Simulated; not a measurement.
# Ag6As2Se6, BLYP: a self-consistent calculation at fixed positions

Program: an electronic-structure code (development build), plane waves with its own PAW datasets. The cell is a known structure type with other elements put in, then strained and with its atoms displaced. It was generated, and needn't be a real material.

## Input

Lengths are in Å, energies in eV and positions fractional. Keys for the starting density, mixing and convergence are left out.

```yaml
crystal:
  lattice:
    - [5.399356, 3.232455, 2.861984]
    - [-5.31054, 3.096384, 2.842853]
    - [-0.073433, -6.348958, 2.874088]
  atoms:
    - { symbol: Ag, position: [0.473989, 0.290805, 0.929496] }
    - { symbol: Ag, position: [0.934447, 0.479675, 0.295195] }
    - { symbol: Ag, position: [0.286812, 0.921796, 0.472099] }
    - { symbol: Ag, position: [0.424312, 0.792433, 0.971645] }
    - { symbol: Ag, position: [0.790819, 0.975854, 0.427401] }
    - { symbol: Ag, position: [0.974307, 0.426043, 0.786185] }
    - { symbol: As, position: [0.001107, 0.007529, 0.00867] }
    - { symbol: As, position: [0.500092, 0.50332, 0.502678] }
    - { symbol: Se, position: [0.590831, 0.251239, 0.281938] }
    - { symbol: Se, position: [0.294075, 0.591737, 0.257684] }
    - { symbol: Se, position: [0.261178, 0.283749, 0.591771] }
    - { symbol: Se, position: [0.786786, 0.763158, 0.090721] }
    - { symbol: Se, position: [0.760877, 0.090432, 0.777595] }
    - { symbol: Se, position: [0.085251, 0.783385, 0.754851] }
kpoints:
  mp_grid: { grid: [3, 3, 3], shift: [0.5, 0.0, 0.0] }
magnetization:
  spin_polarized: false
scf:
  occupations: { method: fermi_dirac }
  lower_state_search: "off"
hamiltonian:
  pseudopotentials: { kind: paw }
  xc: blyp
basis:
  ecutwfc: 420
```

## Result

- Free energy: -88246.8073 eV per cell, -6303.3434 eV per atom (its zero depends on the PAW datasets)
- Energy extrapolated to zero smearing: -88246.8065 eV per cell
- Valence electrons: 240
- k-points at the start of the run: 14
- Spin: not polarised

Electrons near each atom are the smooth valence density's integral over a sphere (radii in Å: Ag 1.40, As 1.40, Se 1.40). The spheres may overlap, only waves up to 11 Å⁻¹ are summed, and the values aren't ionic charges.

| Atom | Electrons |
|---|---|
| Ag 1 | 18.15 |
| Ag 2 | 18.10 |
| Ag 3 | 18.16 |
| Ag 4 | 18.15 |
| Ag 5 | 18.16 |
| Ag 6 | 18.17 |
| As 7 | 14.36 |
| As 8 | 14.38 |
| Se 9 | 15.24 |
| Se 10 | 15.35 |
| Se 11 | 15.32 |
| Se 12 | 15.33 |
| Se 13 | 15.34 |
| Se 14 | 15.28 |

Long-wave Fourier components of the smooth valence density, as its integral over the cell times exp(-iG·r), in electrons:

| h k l | d, Å | Re | Im |
|---|---|---|---|
| 0 0 1 | 6.385 | -1.46 | -0.23 |
| 1 0 0 | 6.349 | 0.49 | -0.60 |
| 0 1 0 | 6.268 | 1.00 | 0.47 |
| 1 0 -1 | 5.517 | -10.2 | -0.96 |
| 0 1 -1 | 5.397 | -9.54 | 0.33 |
| 1 -1 0 | 5.354 | -9.66 | 1.40 |
| 1 1 -1 | 4.151 | -1.23 | 0.18 |
| 1 -1 -1 | 4.131 | 0.85 | -0.11 |
| 1 -1 1 | 4.074 | 1.43 | -0.57 |
| 0 1 1 | 3.903 | 16.8 | 24.9 |
| 1 1 0 | 3.903 | 16.3 | 28.8 |
| 1 0 1 | 3.898 | 13.6 | 27.2 |
| 1 0 -2 | 3.334 | -29.8 | -11.7 |
| 2 0 -1 | 3.319 | 28.9 | -10.4 |

This state isn't known to be the ground state.
